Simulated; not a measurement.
# Au4Er2Si4, PBE: a self-consistent calculation at fixed positions

Program: an electronic-structure code (development build), plane waves with its own PAW datasets. The cell is strained, with displaced atoms. It was generated, and needn't be a real material.

## Input

Lengths are in Å, energies in eV and positions fractional. Keys for the starting density, mixing and convergence are left out.

```yaml
crystal:
  lattice:
    - [-2.045868, 6.48012, 5.120165]
    - [4.173085, 0.073683, -0.058298]
    - [2.193235, 2.145442, -5.040392]
  atoms:
    - { symbol: Au, position: [0.399586, 0.254077, 0.917674] }
    - { symbol: Au, position: [0.876114, 0.292746, 0.365192] }
    - { symbol: Au, position: [0.103303, 0.798468, 0.616217] }
    - { symbol: Au, position: [0.63845, 0.724016, 0.156262] }
    - { symbol: Er, position: [0.01248, 0.995347, 0.003489] }
    - { symbol: Er, position: [0.506883, 0.023463, 0.509613] }
    - { symbol: Si, position: [0.19825, 0.430353, 0.415114] }
    - { symbol: Si, position: [0.664656, 0.380597, 0.932576] }
    - { symbol: Si, position: [0.321457, 0.570301, 0.11502] }
    - { symbol: Si, position: [0.799707, 0.600143, 0.577373] }
kpoints:
  mp_grid: { grid: [3, 5, 4], shift: [0.0, 0.5, 0.5] }
magnetization:
  spin_polarized: false
scf:
  occupations: { method: fermi_dirac }
  lower_state_search: "off"
hamiltonian:
  pseudopotentials: { kind: paw }
  xc: pbe
basis:
  ecutwfc: 420
```

## Result

- Free energy: -79316.4262 eV per cell, -7931.6426 eV per atom (its zero depends on the PAW datasets)
- Energy extrapolated to zero smearing: -79315.8623 eV per cell
- Valence electrons: 136
- k-points at the start of the run: 30
- Spin: not polarised

Electrons near each atom are the smooth valence density's integral over a sphere (radii in Å: Au 1.40, Er 1.40, Si 1.40). The spheres may overlap, only waves up to 11 Å⁻¹ are summed, and the values aren't ionic charges.

| Atom | Electrons |
|---|---|
| Au 1 | 18.22 |
| Au 2 | 18.12 |
| Au 3 | 18.02 |
| Au 4 | 18.26 |
| Er 5 | 19.97 |
| Er 6 | 20.02 |
| Si 7 | 3.62 |
| Si 8 | 4.03 |
| Si 9 | 3.73 |
| Si 10 | 3.76 |

Long-wave Fourier components of the smooth valence density, as its integral over the cell times exp(-iG·r), in electrons:

| h k l | d, Å | Re | Im |
|---|---|---|---|
| 1 0 0 | 7.980 | -0.11 | 3.93 |
| 0 0 1 | 5.243 | 0.04 | -6.77 |
| 1 0 -1 | 5.029 | -24.4 | -4.42 |
| 2 0 0 | 3.990 | 34.3 | -4.32 |
| 1 0 1 | 3.934 | 23.5 | -2.71 |
| 1 -1 -1 | 3.891 | 28.5 | 0.39 |
| 0 1 0 | 3.814 | 24.7 | -2.44 |
| 0 1 1 | 3.752 | -2.10 | 5.17 |
| 2 0 -1 | 3.673 | -1.74 | -4.25 |
| 1 -1 0 | 3.620 | 3.91 | -13.1 |
| 2 -1 -1 | 3.289 | -4.98 | 2.22 |
| 1 1 0 | 3.286 | 1.71 | -0.01 |
| 1 1 1 | 3.051 | -12.5 | 5.75 |
| 2 -1 0 | 2.946 | -10.5 | -3.90 |

This state isn't known to be the ground state.
